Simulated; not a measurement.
# Se2K3NaO8, r2SCAN: a self-consistent calculation at fixed positions

Program: an electronic-structure code (development build), plane waves with its own PAW datasets. The cell matches entry 2101023 of the Crystallography Open Database, at 0.977 times its volume per atom.

## Input

Lengths are in Å, energies in eV and positions fractional. Keys for the starting density, mixing and convergence are left out.

```yaml
crystal:
  lattice:
    - [5.86016252, 0.0, 0.0]
    - [-2.93008126, 5.07505354, 0.0]
    - [0.0, 0.0, 7.49338763]
  atoms:
    - { symbol: Se, position: [0.3333, 0.6667, 0.27241] }
    - { symbol: Se, position: [0.6667, 0.3333, 0.72759] }
    - { symbol: K, position: [0.3333, 0.6667, 0.824] }
    - { symbol: K, position: [0.6667, 0.3333, 0.176] }
    - { symbol: K, position: [0.0, 0.0, 0.5] }
    - { symbol: Na, position: [0.0, 0.0, 0.0] }
    - { symbol: O, position: [0.3333, 0.6667, 0.4852] }
    - { symbol: O, position: [0.6667, 0.3333, 0.5148] }
    - { symbol: O, position: [0.1842, 0.3685, 0.1965] }
    - { symbol: O, position: [0.6315, 0.8157, 0.1965] }
    - { symbol: O, position: [0.1843, 0.8158, 0.1965] }
    - { symbol: O, position: [0.3685, 0.1842, 0.8035] }
    - { symbol: O, position: [0.8157, 0.6315, 0.8035] }
    - { symbol: O, position: [0.8158, 0.1843, 0.8035] }
kpoints:
  mp_grid: { grid: [4, 4, 3], shift: [0.0, 0.0, 0.5] }
magnetization:
  spin_polarized: false
scf:
  occupations: { method: fermi_dirac }
  lower_state_search: "off"
hamiltonian:
  pseudopotentials: { kind: paw }
  xc: r2scan
basis:
  ecutwfc: 500
```

## Result

- Free energy: -21621.4847 eV per cell, -1544.3918 eV per atom (its zero depends on the PAW datasets)
- Energy extrapolated to zero smearing: -21621.4847 eV per cell
- Valence electrons: 116
- k-points at the start of the run: 17
- Spin: not polarised

Electrons near each atom are the smooth valence density's integral over a sphere (radii in Å: Se 1.40, K 1.40, Na 1.40, O 0.95). The spheres may overlap, only waves up to 11 Å⁻¹ are summed, and the values aren't ionic charges.

| Atom | Electrons |
|---|---|
| Se 1 | 18.91 |
| Se 2 | 18.91 |
| K 3 | 7.85 |
| K 4 | 7.85 |
| K 5 | 7.82 |
| Na 6 | 8.33 |
| O 7 | 5.88 |
| O 8 | 5.88 |
| O 9 | 5.87 |
| O 10 | 5.87 |
| O 11 | 5.87 |
| O 12 | 5.87 |
| O 13 | 5.87 |
| O 14 | 5.87 |

Long-wave Fourier components of the smooth valence density, as its integral over the cell times exp(-iG·r), in electrons:

| h k l | d, Å | Re | Im |
|---|---|---|---|
| 0 0 1 | 7.493 | 3.35 | 0.00 |
| 0 1 0 | 5.075 | -9.61 | 0.00 |
| 1 0 0 | 5.075 | -9.61 | 0.00 |
| 1 -1 0 | 5.075 | -9.64 | 0.00 |
| 0 1 1 | 4.202 | 28.7 | 0.00 |
| 0 1 -1 | 4.202 | -17.5 | 0.00 |
| 1 0 1 | 4.202 | -17.5 | 0.00 |
| 1 0 -1 | 4.202 | 28.7 | 0.00 |
| 1 -1 1 | 4.202 | 28.7 | 0.00 |
| 1 -1 -1 | 4.202 | -17.5 | 0.00 |
| 0 0 2 | 3.747 | -30.4 | 0.00 |
| 0 1 2 | 3.014 | 12.1 | 0.00 |
| 0 1 -2 | 3.014 | 26.8 | 0.00 |
| 1 0 2 | 3.014 | 26.8 | 0.00 |

This state isn't known to be the ground state.
